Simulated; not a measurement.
# Yb4In2Ge4, PBE: a self-consistent calculation at fixed positions

Program: an electronic-structure code (development build), plane waves with its own PAW datasets. The cell is strained, with displaced atoms. It was generated, and needn't be a real material.

## Input

Lengths are in Å, energies in eV and positions fractional. Keys for the starting density, mixing and convergence are left out.

```yaml
crystal:
  lattice:
    - [7.287117, 0.006085, -0.009254]
    - [0.006085, 7.298938, -0.014159]
    - [-0.005531, -0.008463, 4.358669]
  atoms:
    - { symbol: Yb, position: [0.185274, 0.692288, 0.516705] }
    - { symbol: Yb, position: [0.341025, 0.209539, 0.498514] }
    - { symbol: Yb, position: [0.840213, 0.328201, 0.497645] }
    - { symbol: Yb, position: [0.664033, 0.831391, 0.509472] }
    - { symbol: In, position: [0.014954, 0.998825, 0.989309] }
    - { symbol: In, position: [0.494664, 0.518589, 0.994231] }
    - { symbol: Ge, position: [0.387496, 0.887708, 0.013063] }
    - { symbol: Ge, position: [0.118934, 0.367504, 0.989149] }
    - { symbol: Ge, position: [0.632428, 0.119825, 0.95809] }
    - { symbol: Ge, position: [0.867469, 0.626568, 0.009321] }
kpoints:
  mp_grid: { grid: [3, 3, 4], shift: [0.0, 0.0, 0.5] }
magnetization:
  spin_polarized: false
scf:
  occupations: { method: fermi_dirac }
  lower_state_search: "off"
hamiltonian:
  pseudopotentials: { kind: paw }
  xc: pbe
basis:
  ecutwfc: 420
```

## Result

- Free energy: -83561.5781 eV per cell, -8356.1578 eV per atom (its zero depends on the PAW datasets)
- Energy extrapolated to zero smearing: -83561.3812 eV per cell
- Valence electrons: 178
- k-points at the start of the run: 18
- Spin: not polarised

Electrons near each atom are the smooth valence density's integral over a sphere (radii in Å: Yb 1.40, In 1.40, Ge 1.40). The spheres may overlap, only waves up to 11 Å⁻¹ are summed, and the values aren't ionic charges.

| Atom | Electrons |
|---|---|
| Yb 1 | 22.03 |
| Yb 2 | 22.05 |
| Yb 3 | 22.04 |
| Yb 4 | 22.06 |
| In 5 | 11.43 |
| In 6 | 11.46 |
| Ge 7 | 13.10 |
| Ge 8 | 13.03 |
| Ge 9 | 13.04 |
| Ge 10 | 12.98 |

Long-wave Fourier components of the smooth valence density, as its integral over the cell times exp(-iG·r), in electrons:

| h k l | d, Å | Re | Im |
|---|---|---|---|
| 0 1 0 | 7.299 | -0.29 | -0.29 |
| 1 0 0 | 7.287 | -3.13 | -0.81 |
| 1 1 0 | 5.161 | -20.2 | -0.91 |
| 1 -1 0 | 5.153 | -19.5 | 4.88 |
| 0 0 1 | 4.359 | -13.1 | 5.94 |
| 0 1 -1 | 3.749 | 2.33 | 0.02 |
| 1 0 -1 | 3.745 | 2.89 | 1.94 |
| 1 0 1 | 3.736 | 1.48 | 0.55 |
| 0 1 1 | 3.736 | 2.90 | 3.13 |
| 0 2 0 | 3.649 | -30.5 | 7.72 |
| 2 0 0 | 3.643 | -18.3 | 2.62 |
| 1 1 -1 | 3.337 | 12.3 | -5.89 |
| 1 -1 1 | 3.329 | 8.68 | -3.83 |
| 1 -1 -1 | 3.326 | 13.5 | 0.51 |

This state isn't known to be the ground state.
